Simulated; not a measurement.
# Pr2Rh6B4, LDA: a self-consistent calculation at fixed positions

Program: an electronic-structure code (development build), plane waves with its own PAW datasets. The cell is a slab in vacuum. It was generated, and needn't be a real material.

## Input

Lengths are in Å, energies in eV and positions fractional. Keys for the starting density, mixing and convergence are left out.

```yaml
crystal:
  lattice:
    - [3.081048, 0.0, 0.0]
    - [-0.007718, 5.561869, 0.0]
    - [0.0, 0.0, 19.85656]
  atoms:
    - { symbol: Pr, position: [0.96051, 0.597703, 0.192502] }
    - { symbol: Pr, position: [0.940799, 0.077317, 0.43434] }
    - { symbol: Rh, position: [0.433913, 0.141828, 0.201778] }
    - { symbol: Rh, position: [0.439024, 0.588422, 0.427015] }
    - { symbol: Rh, position: [0.496402, 0.349161, 0.090121] }
    - { symbol: Rh, position: [0.372471, 0.856804, 0.312538] }
    - { symbol: Rh, position: [0.47744, 0.803738, 0.065718] }
    - { symbol: Rh, position: [0.441579, 0.367827, 0.320833] }
    - { symbol: B, position: [0.954114, 0.05637, 0.108466] }
    - { symbol: B, position: [0.977062, 0.597037, 0.34703] }
    - { symbol: B, position: [0.02128, 0.546656, 0.058036] }
    - { symbol: B, position: [0.892336, 0.084801, 0.280784] }
kpoints:
  mp_grid: { grid: [6, 3, 1], shift: [0.5, 0.5, 0.0] }
magnetization:
  spin_polarized: false
scf:
  occupations: { method: fermi_dirac }
  lower_state_search: "off"
hamiltonian:
  pseudopotentials: { kind: paw }
  xc: lda
basis:
  ecutwfc: 420
```

## Result

- Free energy: -51775.3745 eV per cell, -4314.6145 eV per atom (its zero depends on the PAW datasets)
- Energy extrapolated to zero smearing: -51774.8790 eV per cell
- Valence electrons: 140
- k-points at the start of the run: 9
- Spin: not polarised

Electrons near each atom are the smooth valence density's integral over a sphere (radii in Å: Pr 1.40, Rh 1.40, B 1.15). The spheres may overlap, only waves up to 11 Å⁻¹ are summed, and the values aren't ionic charges.

| Atom | Electrons |
|---|---|
| Pr 1 | 10.62 |
| Pr 2 | 10.53 |
| Rh 3 | 16.53 |
| Rh 4 | 16.37 |
| Rh 5 | 16.86 |
| Rh 6 | 16.79 |
| Rh 7 | 16.50 |
| Rh 8 | 16.78 |
| B 9 | 2.68 |
| B 10 | 3.28 |
| B 11 | 3.22 |
| B 12 | 3.04 |

Long-wave Fourier components of the smooth valence density, as the integral over the cell of the density times exp(-iG·r), in electrons:

| h k l | d, Å | Re | Im |
|---|---|---|---|
| 0 0 1 | 19.857 | 1.53 | -95.1 |
| 0 0 2 | 9.928 | -9.03 | 1.17 |
| 0 0 3 | 6.619 | 8.07 | -34.0 |
| 0 1 0 | 5.562 | -7.26 | 0.09 |
| 0 1 1 | 5.356 | -2.68 | 0.97 |
| 0 1 -1 | 5.356 | 5.98 | -4.78 |
| 0 0 4 | 4.964 | -13.5 | -13.7 |
| 0 1 2 | 4.852 | -13.4 | 8.19 |
| 0 1 -2 | 4.852 | 0.43 | 13.0 |
| 0 1 3 | 4.258 | 6.25 | 23.2 |
| 0 1 -3 | 4.258 | -9.66 | -2.22 |
| 0 0 5 | 3.971 | -11.7 | -18.4 |
| 0 1 4 | 3.704 | 17.8 | 2.78 |
| 0 1 -4 | 3.704 | 3.73 | 1.69 |

This state isn't known to be the ground state. Spin polarisation was switched off, and a magnetic state may lie much lower.
